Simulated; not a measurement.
# S2TlCo2, B3LYP5: a self-consistent calculation at fixed positions

Program: an electronic-structure code (development build), plane waves with its own PAW datasets. The cell matches entry 1524706 of the Crystallography Open Database, at 0.984 times its volume per atom.

## Input

Lengths are in Å, energies in eV and positions fractional. Keys for the starting density, mixing and convergence are left out.

```yaml
crystal:
  lattice:
    - [0.0, 3.720666, 0.0]
    - [3.720666, 0.0, 0.0]
    - [1.860333, 1.860333, -6.44279]
  atoms:
    - { symbol: S, position: [0.3474, 0.3474, 0.3052] }
    - { symbol: S, position: [0.6526, 0.6526, 0.6948] }
    - { symbol: Tl, position: [0.0, 0.0, 0.0] }
    - { symbol: Co, position: [0.75, 0.25, 0.5], spin: 3.0 }
    - { symbol: Co, position: [0.25, 0.75, 0.5], spin: 3.0 }
kpoints:
  mp_grid: { grid: [3, 3, 2], shift: [0, 0, 0] }
magnetization:
  spin_polarized: true
scf:
  occupations: { method: cold, width: 0.0105 }
hamiltonian:
  pseudopotentials: { kind: paw }
  xc: b3lyp5
basis:
  ecutwfc: 420
```

## Result

- Free energy: -23519.5395 eV per cell, -4703.9079 eV per atom (its zero depends on the PAW datasets)
- Energy extrapolated to zero smearing: -23519.5395 eV per cell
- Valence electrons: 59
- Spin: collinear
- Total spin moment of the cell: about 5.0 μB

Electrons near each atom are the smooth valence density's integral over a sphere (radii in Å: S 1.32, Tl 1.40, Co 1.39). The spheres may overlap, only waves up to 11 Å⁻¹ are summed, and the values aren't ionic charges. The spin moments are the program's own, from other spheres that don't overlap.

| Atom | Electrons | Spin moment, μB |
|---|---|---|
| S 1 | 5.69 | 0.20 |
| S 2 | 5.69 | 0.20 |
| Tl 3 | 11.25 | 0.01 |
| Co 4 | 17.07 | 2.19 |
| Co 5 | 17.07 | 2.19 |

Long-wave Fourier components of the smooth valence density, as its integral over the cell times exp(-iG·r), in electrons:

| h k l | d, Å | Re | Im |
|---|---|---|---|
| 0 0 1 | 6.443 | -23.8 | 0.00 |
| 0 1 0 | 3.575 | 4.16 | 0.00 |
| 0 1 1 | 3.575 | 4.15 | 0.00 |
| 1 0 0 | 3.575 | 4.16 | 0.00 |
| 1 0 1 | 3.575 | 4.15 | 0.00 |
| 0 0 2 | 3.221 | 28.8 | 0.00 |
| 0 1 -1 | 2.812 | 11.0 | 0.00 |
| 1 0 -1 | 2.812 | 11.0 | 0.00 |
| 0 1 2 | 2.812 | 11.0 | 0.00 |
| 1 0 2 | 2.812 | 11.0 | 0.00 |
| 1 1 1 | 2.631 | -13.2 | 0.00 |
| 1 -1 0 | 2.631 | -13.2 | 0.00 |
| 1 1 0 | 2.436 | 26.5 | 0.00 |
| 1 1 2 | 2.436 | 26.5 | 0.00 |

This state isn't known to be the ground state. A hybrid can settle in a wrong state on a partly filled d or f shell, so these values are doubtful.
